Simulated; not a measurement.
# Al2LiPd, PBE0: a self-consistent calculation at fixed positions

Program: an electronic-structure code (development build), plane waves with its own PAW datasets. The cell is strained, with displaced atoms. It was generated, and needn't be a real material.

## Input

Lengths are in Å, energies in eV and positions fractional. Keys for the starting density, mixing and convergence are left out.

```yaml
crystal:
  lattice:
    - [0.00152, 3.206096, 3.145028]
    - [3.085632, -0.031767, 3.178315]
    - [3.009827, 3.163577, 0.044038]
  atoms:
    - { symbol: Al, position: [0.253495, 0.243319, 0.13594] }
    - { symbol: Al, position: [0.851603, 0.686632, 0.777414] }
    - { symbol: Li, position: [0.027913, 0.941503, 0.05034] }
    - { symbol: Pd, position: [0.452506, 0.547608, 0.480371], spin: 1.0 }
kpoints:
  mp_grid: { grid: [3, 3, 3], shift: [0, 0, 0] }
magnetization:
  spin_polarized: true
scf:
  occupations: { method: methfessel_paxton, width: 0.0619 }
  lower_state_search: full
hamiltonian:
  pseudopotentials: { kind: paw }
  xc: pbe0
basis:
  ecutwfc: 420
```

## Result

The hybrid ran on the mesh above. Its free energy and density were then corrected to a 5×5×5 mesh, by adding the change that a PBE run showed between the two meshes.

- Free energy: -8256.6725 eV per cell, -2064.1681 eV per atom (its zero depends on the PAW datasets)
- Valence electrons: 27
- Spin: collinear, with every site's spin moment under 0.01 μB

Electrons near each atom are the smooth valence density's integral over a sphere (radii in Å: Al 1.40, Li 1.40, Pd 1.40). The spheres may overlap, only waves up to 11 Å⁻¹ are summed, and the values aren't ionic charges.

| Atom | Electrons |
|---|---|
| Al 1 | 2.25 |
| Al 2 | 2.44 |
| Li 3 | 3.08 |
| Pd 4 | 17.63 |

Long-wave Fourier components of the smooth valence density, as its integral over the cell times exp(-iG·r), in electrons:

| h k l | d, Å | Re | Im |
|---|---|---|---|
| 0 1 0 | 3.666 | -11.2 | 4.66 |
| 1 1 1 | 3.616 | -12.2 | -2.08 |
| 1 0 0 | 3.612 | -10.1 | -4.54 |
| 0 0 1 | 3.547 | -10.3 | -2.03 |
| 1 0 1 | 3.200 | 12.1 | 4.17 |
| 1 1 0 | 3.139 | 12.8 | 0.53 |
| 0 1 1 | 3.046 | 12.6 | -2.52 |
| 2 1 1 | 2.245 | 9.18 | 3.10 |
| 0 1 -1 | 2.236 | 8.81 | -2.46 |
| 1 -1 0 | 2.233 | 8.17 | 4.07 |
| 1 2 1 | 2.214 | 9.77 | -1.13 |
| 1 1 2 | 2.180 | 9.24 | 1.29 |
| 1 0 -1 | 2.159 | 9.29 | 1.77 |
| 1 -1 1 | 1.933 | -4.47 | -5.64 |

This state isn't known to be the ground state.
